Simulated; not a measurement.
# TbSb, r2SCAN: a self-consistent calculation at fixed positions

Program: an electronic-structure code (development build), plane waves with its own PAW datasets. The cell matches entry 1537716 of the Crystallography Open Database, at 0.981 times its volume per atom.

## Input

Lengths are in Å, energies in eV and positions fractional. Keys for the starting density, mixing and convergence are left out.

```yaml
crystal:
  lattice:
    - [0.0, 3.065324, 3.065324]
    - [3.065324, 0.0, 3.065324]
    - [3.065324, 3.065324, 0.0]
  atoms:
    - { symbol: Tb, position: [0.5, 0.5, 0.5] }
    - { symbol: Sb, position: [0.0, 0.0, 0.0] }
kpoints:
  mp_grid: { grid: [5, 5, 5], shift: [0.0, 0.0, 0.0] }
magnetization:
  spin_polarized: false
scf:
  occupations: { method: fermi_dirac, width: 0.0114 }
  lower_state_search: standard
hamiltonian:
  pseudopotentials: { kind: paw }
  xc: r2scan
basis:
  ecutwfc: 500
```

## Result

- Free energy: -16452.9496 eV per cell, -8226.4748 eV per atom (its zero depends on the PAW datasets)
- Energy extrapolated to zero smearing: -16452.9496 eV per cell
- Valence electrons: 34
- k-points at the start of the run: 63 (the crystal's symmetry wasn't imposed)
- Spin: not polarised

Electrons near each atom are the smooth valence density's integral over a sphere (radii in Å: Tb 1.40, Sb 1.40). The spheres may overlap, only waves up to 11 Å⁻¹ are summed, and the values aren't ionic charges.

| Atom | Electrons |
|---|---|
| Tb 1 | 16.76 |
| Sb 2 | 13.37 |

Long-wave Fourier components of the smooth valence density, as its integral over the cell times exp(-iG·r), in electrons:

| h k l | d, Å | Re | Im |
|---|---|---|---|
| 0 0 1 | 3.539 | -2.77 | 0.00 |
| 0 1 0 | 3.539 | -2.76 | 0.00 |
| 1 0 0 | 3.539 | -2.77 | 0.00 |
| 1 1 1 | 3.539 | -2.77 | 0.00 |
| 0 1 1 | 3.065 | 20.8 | 0.00 |
| 1 0 1 | 3.065 | 20.8 | 0.00 |
| 1 1 0 | 3.065 | 20.8 | 0.00 |
| 0 1 -1 | 2.167 | 14.9 | 0.00 |
| 1 0 -1 | 2.167 | 14.9 | 0.00 |
| 1 1 2 | 2.167 | 14.9 | 0.00 |
| 1 2 1 | 2.167 | 14.9 | 0.00 |
| 1 -1 0 | 2.167 | 14.9 | 0.00 |
| 2 1 1 | 2.167 | 14.9 | 0.00 |
| 1 1 -1 | 1.849 | -1.66 | 0.00 |

This state isn't known to be the ground state.
